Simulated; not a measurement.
# Ta6Pb2, r2SCAN: a self-consistent calculation at fixed positions

Program: an electronic-structure code (development build), plane waves with its own PAW datasets. The cell is a known structure type with other elements put in, then strained and with its atoms displaced. It was generated, and needn't be a real material.

## Input

Lengths are in Å, energies in eV and positions fractional. Keys for the starting density, mixing and convergence are left out.

```yaml
crystal:
  lattice:
    - [5.351764, -0.009143, -0.000215]
    - [-0.009143, 5.344491, -0.004223]
    - [-0.000215, -0.004223, 5.363633]
  atoms:
    - { symbol: Ta, position: [0.24899, 0.99981, 0.506019] }
    - { symbol: Ta, position: [0.49183, 0.756829, 0.006415] }
    - { symbol: Ta, position: [0.746317, 0.001761, 0.501357] }
    - { symbol: Ta, position: [0.501728, 0.251765, 0.998802] }
    - { symbol: Ta, position: [0.997703, 0.501888, 0.75084] }
    - { symbol: Ta, position: [0.006399, 0.496789, 0.247392] }
    - { symbol: Pb, position: [0.009302, 0.004051, 0.996969] }
    - { symbol: Pb, position: [0.502746, 0.509249, 0.503302] }
kpoints:
  mp_grid: { grid: [4, 4, 4], shift: [0.0, 0.0, 0.0] }
magnetization:
  spin_polarized: false
scf:
  occupations: { method: methfessel_paxton, width: 0.017 }
  lower_state_search: "off"
hamiltonian:
  pseudopotentials: { kind: paw }
  xc: r2scan
basis:
  ecutwfc: 500
```

## Result

- Free energy: -83505.8774 eV per cell, -10438.2347 eV per atom (its zero depends on the PAW datasets)
- Energy extrapolated to zero smearing: -83505.8773 eV per cell
- Valence electrons: 106
- k-points at the start of the run: 36
- Spin: not polarised

Electrons near each atom are the smooth valence density's integral over a sphere (radii in Å: Ta 1.40, Pb 1.40). The spheres may overlap, only waves up to 11 Å⁻¹ are summed, and the values aren't ionic charges.

| Atom | Electrons |
|---|---|
| Ta 1 | 11.25 |
| Ta 2 | 11.24 |
| Ta 3 | 11.23 |
| Ta 4 | 11.23 |
| Ta 5 | 11.23 |
| Ta 6 | 11.23 |
| Pb 7 | 12.43 |
| Pb 8 | 12.42 |

Long-wave Fourier components of the smooth valence density, as the integral over the cell of the density times exp(-iG·r), in electrons:

| h k l | d, Å | Re | Im |
|---|---|---|---|
| 0 0 1 | 5.364 | 0.23 | 0.59 |
| 1 0 0 | 5.352 | -0.19 | -1.15 |
| 0 1 0 | 5.345 | 0.35 | 0.17 |
| 0 1 -1 | 3.789 | 1.72 | -1.06 |
| 1 0 -1 | 3.789 | 2.32 | -1.32 |
| 1 0 1 | 3.788 | 1.87 | -0.78 |
| 1 -1 0 | 3.788 | 0.73 | 0.32 |
| 0 1 1 | 3.783 | 1.97 | -0.35 |
| 1 1 0 | 3.775 | 1.92 | -1.33 |
| 1 -1 1 | 3.096 | 0.52 | -0.28 |
| 1 -1 -1 | 3.093 | -1.72 | -0.93 |
| 1 1 -1 | 3.089 | 0.03 | -0.37 |
| 1 1 1 | 3.086 | 0.13 | 0.25 |
| 0 0 2 | 2.682 | 24.7 | -1.06 |

This state isn't known to be the ground state.
